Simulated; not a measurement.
# Ga9Ru3Gd3, PBE: a self-consistent calculation at fixed positions

Program: an electronic-structure code (development build), plane waves with its own PAW datasets. The cell is a known structure type with other elements put in, then strained and with its atoms displaced. It was generated, and needn't be a real material.

## Input

Lengths are in Å, energies in eV and positions fractional. Keys for the starting density, mixing and convergence are left out.

```yaml
crystal:
  lattice:
    - [6.117925, 0.037267, -0.019773]
    - [0.037267, 6.464372, 0.108039]
    - [-0.019773, 0.108039, 6.516016]
  atoms:
    - { symbol: Ga, position: [0.496345, 0.525173, 0.502717] }
    - { symbol: Ga, position: [0.230084, 0.229435, 0.219533] }
    - { symbol: Ga, position: [0.828083, 0.218006, 0.207735] }
    - { symbol: Ga, position: [0.780934, 0.79512, 0.176631] }
    - { symbol: Ga, position: [0.199178, 0.800211, 0.192309] }
    - { symbol: Ga, position: [0.245155, 0.779694, 0.80953] }
    - { symbol: Ga, position: [0.785056, 0.788393, 0.776576] }
    - { symbol: Ga, position: [0.792478, 0.181135, 0.783684] }
    - { symbol: Ga, position: [0.213358, 0.234033, 0.760988] }
    - { symbol: Ru, position: [0.470521, 0.955799, 0.011246] }
    - { symbol: Ru, position: [0.040394, 0.492327, 0.018203] }
    - { symbol: Ru, position: [0.999106, 0.950066, 0.495517] }
    - { symbol: Gd, position: [0.973804, 0.495604, 0.531156] }
    - { symbol: Gd, position: [0.48486, 0.993731, 0.453681] }
    - { symbol: Gd, position: [0.48342, 0.48475, 0.989709] }
kpoints:
  mp_grid: { grid: [3, 3, 3], shift: [0.0, 0.0, 0.0] }
magnetization:
  spin_polarized: false
scf:
  occupations: { method: fermi_dirac }
  lower_state_search: "off"
hamiltonian:
  pseudopotentials: { kind: paw }
  xc: pbe
basis:
  ecutwfc: 420
```

## Result

- Free energy: -79663.6608 eV per cell, -5310.9107 eV per atom (its zero depends on the PAW datasets)
- Energy extrapolated to zero smearing: -79662.5106 eV per cell
- Valence electrons: 219
- k-points at the start of the run: 14
- Spin: not polarised

Electrons near each atom are the smooth valence density's integral over a sphere (radii in Å: Ga 1.40, Ru 1.40, Gd 1.40). The spheres may overlap, only waves up to 11 Å⁻¹ are summed, and the values aren't ionic charges.

| Atom | Electrons |
|---|---|
| Ga 1 | 11.90 |
| Ga 2 | 12.44 |
| Ga 3 | 12.21 |
| Ga 4 | 12.37 |
| Ga 5 | 12.66 |
| Ga 6 | 12.57 |
| Ga 7 | 12.33 |
| Ga 8 | 12.15 |
| Ga 9 | 12.20 |
| Ru 10 | 15.50 |
| Ru 11 | 15.39 |
| Ru 12 | 15.22 |
| Gd 13 | 16.06 |
| Gd 14 | 16.09 |
| Gd 15 | 16.15 |

Long-wave Fourier components of the smooth valence density, as its integral over the cell times exp(-iG·r), in electrons:

| h k l | d, Å | Re | Im |
|---|---|---|---|
| 0 0 1 | 6.513 | 11.9 | -1.92 |
| 0 1 0 | 6.461 | 7.72 | 8.07 |
| 1 0 0 | 6.117 | 8.21 | -8.21 |
| 0 1 1 | 4.665 | -11.1 | -4.93 |
| 0 1 -1 | 4.513 | -8.47 | 8.98 |
| 1 0 -1 | 4.474 | -8.27 | -8.23 |
| 1 1 0 | 4.469 | -12.2 | -1.72 |
| 1 0 1 | 4.444 | -13.7 | -5.69 |
| 1 -1 0 | 4.416 | -8.33 | 8.12 |
| 1 1 1 | 3.717 | -5.20 | 5.73 |
| 1 -1 -1 | 3.703 | -4.29 | 5.94 |
| 1 1 -1 | 3.654 | -0.11 | -0.79 |
| 1 -1 1 | 3.609 | -12.2 | 12.3 |
| 0 0 2 | 3.257 | 7.42 | -7.70 |

This state isn't known to be the ground state.
